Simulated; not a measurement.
# Pd2Co2O4, PBE: a self-consistent calculation at fixed positions

Program: an electronic-structure code (development build), plane waves with its own PAW datasets. The cell matches entry 4515175 of the Crystallography Open Database, at 1.012 times its volume per atom.

## Input

Lengths are in Å, energies in eV and positions fractional. Keys for the starting density, mixing and convergence are left out.

```yaml
crystal:
  lattice:
    - [1.42793821, -0.82441975, 11.96557007]
    - [-1.42793821, 0.82441975, 5.98278503]
    - [1.42793821, 2.47325924, 0.0]
  atoms:
    - { symbol: Pd, position: [0.0, 0.0, 0.0], spin: 1, spin_axis: [1.0, 0.0, 0.0] }
    - { symbol: Pd, position: [0.5, 0.0, 0.5], spin: 1, spin_axis: [-0.5, 0.86602, 0.0] }
    - { symbol: Co, position: [0.0, 0.5, 0.5], spin: 3, spin_axis: [-0.49999, -0.86603, 0.0] }
    - { symbol: Co, position: [0.5, 0.5, 0.0], spin: 3, spin_axis: [1.0, 1.0e-05, 0.0] }
    - { symbol: O, position: [0.11215, 0.11215, 0.0] }
    - { symbol: O, position: [0.61215, 0.11215, 0.5] }
    - { symbol: O, position: [0.38785, 0.88785, 0.5] }
    - { symbol: O, position: [0.88785, 0.88785, 0.0] }
kpoints:
  mp_grid: { grid: [4, 7, 6], shift: [0.5, 0.5, 0.5] }
magnetization:
  noncollinear: true
  spin_orbit: false
scf:
  occupations: { method: fermi_dirac, width: 0.0214 }
hamiltonian:
  pseudopotentials: { kind: paw }
  xc: pbe
basis:
  ecutwfc: 420
```

## Result

- Free energy: -26464.5535 eV per cell, -3308.0692 eV per atom (its zero depends on the PAW datasets)
- Energy extrapolated to zero smearing: -26464.5511 eV per cell
- Valence electrons: 94
- k-points at the start of the run: 42
- Spin: spinor wavefunctions, with every site's spin moment under 0.01 μB

Electrons near each atom are the smooth valence density's integral over a sphere (radii in Å: Pd 1.40, Co 1.39, O 0.95). The spheres may overlap, only waves up to 11 Å⁻¹ are summed, and the values aren't ionic charges.

| Atom | Electrons |
|---|---|
| Pd 1 | 17.37 |
| Pd 2 | 17.37 |
| Co 3 | 17.82 |
| Co 4 | 17.82 |
| O 5 | 5.71 |
| O 6 | 5.71 |
| O 7 | 5.71 |
| O 8 | 5.71 |

Long-wave Fourier components of the smooth valence density, as its integral over the cell times exp(-iG·r), in electrons:

| h k l | d, Å | Re | Im |
|---|---|---|---|
| 2 1 0 | 5.983 | -10.6 | 0.00 |
| 4 2 0 | 2.991 | 40.0 | 0.00 |
| 0 1 0 | 2.450 | 8.23 | 0.00 |
| 1 0 -1 | 2.450 | 8.26 | 0.00 |
| 1 0 1 | 2.450 | 8.26 | 0.00 |
| 2 0 0 | 2.384 | 42.7 | 0.00 |
| 1 1 -1 | 2.384 | 42.8 | 0.00 |
| 1 1 1 | 2.384 | 42.8 | 0.00 |
| 2 2 0 | 2.166 | 24.4 | 0.00 |
| 3 1 -1 | 2.166 | 24.4 | 0.00 |
| 3 1 1 | 2.166 | 24.4 | 0.00 |
| 4 1 0 | 2.037 | -15.5 | 0.00 |
| 3 2 -1 | 2.037 | -15.5 | 0.00 |
| 3 2 1 | 2.037 | -15.5 | 0.00 |

This state isn't known to be the ground state.
